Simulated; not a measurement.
# SeAg, PBE: a self-consistent calculation at fixed positions

Program: an electronic-structure code (development build), plane waves with its own PAW datasets. The system is an isolated atom, molecule or cluster in a periodic box.

## Input

Lengths are in Å, energies in eV and positions fractional. Keys for the starting density, mixing and convergence are left out.

```yaml
crystal:
  lattice:
    - [12.09416, 0.0, 0.0]
    - [0.0, 11.879359, 0.0]
    - [0.0, 0.0, 13.39817]
  atoms:
    - { symbol: Se, position: [0.251146, 0.043396, 0.424861] }
    - { symbol: Ag, position: [0.179493, 0.891917, 0.565313] }
kpoints:
  mp_grid: { grid: [1, 1, 1], shift: [0.0, 0.0, 0.0] }
magnetization:
  spin_polarized: false
scf:
  occupations: { method: fermi_dirac }
  lower_state_search: "off"
hamiltonian:
  pseudopotentials: { kind: paw }
  xc: pbe
basis:
  ecutwfc: 420
```

## Result

- Free energy: -13056.4060 eV per cell, -6528.2030 eV per atom (its zero depends on the PAW datasets)
- Energy extrapolated to zero smearing: -13056.2934 eV per cell
- Valence electrons: 35
- k-points at the start of the run: 1
- Spin: not polarised

Electrons near each atom are the smooth valence density's integral over a sphere (radii in Å: Se 1.40, Ag 1.40). The spheres may overlap, only waves up to 11 Å⁻¹ are summed, and the values aren't ionic charges.

| Atom | Electrons |
|---|---|
| Se 1 | 14.60 |
| Ag 2 | 17.78 |

Long-wave Fourier components of the smooth valence density, as its integral over the cell times exp(-iG·r), in electrons:

| h k l | d, Å | Re | Im |
|---|---|---|---|
| 0 0 1 | 13.398 | -31.0 | 0.07 |
| 1 0 0 | 12.094 | 7.68 | -32.2 |
| 0 1 0 | 11.879 | 29.4 | 7.18 |
| 1 0 1 | 8.978 | -7.48 | 31.5 |
| 1 0 -1 | 8.978 | -6.34 | 25.5 |
| 0 1 1 | 8.889 | -32.2 | -7.76 |
| 0 1 -1 | 8.889 | -19.7 | -5.38 |
| 1 1 0 | 8.475 | 11.8 | -22.5 |
| 1 -1 0 | 8.475 | -0.13 | -32.0 |
| 1 1 1 | 7.162 | -14.2 | 27.8 |
| 1 1 -1 | 7.162 | -7.22 | 11.7 |
| 1 -1 1 | 7.162 | 0.41 | 24.9 |
| 1 -1 -1 | 7.162 | 0.05 | 31.7 |
| 0 0 2 | 6.699 | 20.5 | -0.61 |

This state isn't known to be the ground state.
